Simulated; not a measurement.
# YPd2I2, revPBE: a self-consistent calculation at fixed positions

Program: an electronic-structure code (development build), plane waves with its own PAW datasets. The cell is a known structure type with other elements put in, at an estimated volume. It was generated, and needn't be a real material.

## Input

Lengths are in Å, energies in eV and positions fractional. Keys for the starting density, mixing and convergence are left out.

```yaml
crystal:
  lattice:
    - [0.0, 4.957924, 0.0]
    - [4.957924, 0.0, 0.0]
    - [2.478962, 2.478962, -5.914653]
  atoms:
    - { symbol: "Y", position: [0.0, 0.0, 0.0] }
    - { symbol: Pd, position: [0.75, 0.25, 0.5] }
    - { symbol: Pd, position: [0.25, 0.75, 0.5] }
    - { symbol: I, position: [0.375, 0.375, 0.25] }
    - { symbol: I, position: [0.625, 0.625, 0.75] }
kpoints:
  mp_grid: { grid: [4, 4, 3], shift: [0.0, 0.0, 0.0] }
magnetization:
  spin_polarized: false
scf:
  occupations: { method: fermi_dirac, width: 0.0268 }
  lower_state_search: "off"
hamiltonian:
  pseudopotentials: { kind: paw }
  xc: revpbe
basis:
  ecutwfc: 420
```

## Result

- Free energy: -32848.2757 eV per cell, -6569.6551 eV per atom (its zero depends on the PAW datasets)
- Energy extrapolated to zero smearing: -32848.2722 eV per cell
- Valence electrons: 81
- k-points at the start of the run: 17
- Spin: not polarised

Electrons near each atom are the smooth valence density's integral over a sphere (radii in Å: Y 1.40, Pd 1.40, I 1.40). The spheres may overlap, only waves up to 11 Å⁻¹ are summed, and the values aren't ionic charges.

| Atom | Electrons |
|---|---|
| Y 1 | 8.56 |
| Pd 2 | 17.11 |
| Pd 3 | 17.11 |
| I 4 | 15.08 |
| I 5 | 15.08 |

Long-wave Fourier components of the smooth valence density, as its integral over the cell times exp(-iG·r), in electrons:

| h k l | d, Å | Re | Im |
|---|---|---|---|
| 0 0 1 | 5.915 | -23.6 | 0.00 |
| 0 1 0 | 4.572 | -11.3 | 0.00 |
| 0 1 1 | 4.572 | -11.3 | 0.00 |
| 1 0 0 | 4.572 | -11.3 | 0.00 |
| 1 0 1 | 4.572 | -11.3 | 0.00 |
| 1 1 1 | 3.506 | 2.60 | 0.00 |
| 1 -1 0 | 3.506 | 2.60 | 0.00 |
| 0 1 2 | 3.086 | 19.8 | 0.00 |
| 0 1 -1 | 3.086 | 19.8 | 0.00 |
| 1 0 2 | 3.086 | 19.8 | 0.00 |
| 1 0 -1 | 3.086 | 19.8 | 0.00 |
| 1 1 0 | 3.016 | 28.6 | 0.00 |
| 1 1 2 | 3.016 | 28.6 | 0.00 |
| 1 -1 1 | 3.016 | 28.6 | 0.00 |

This state isn't known to be the ground state.
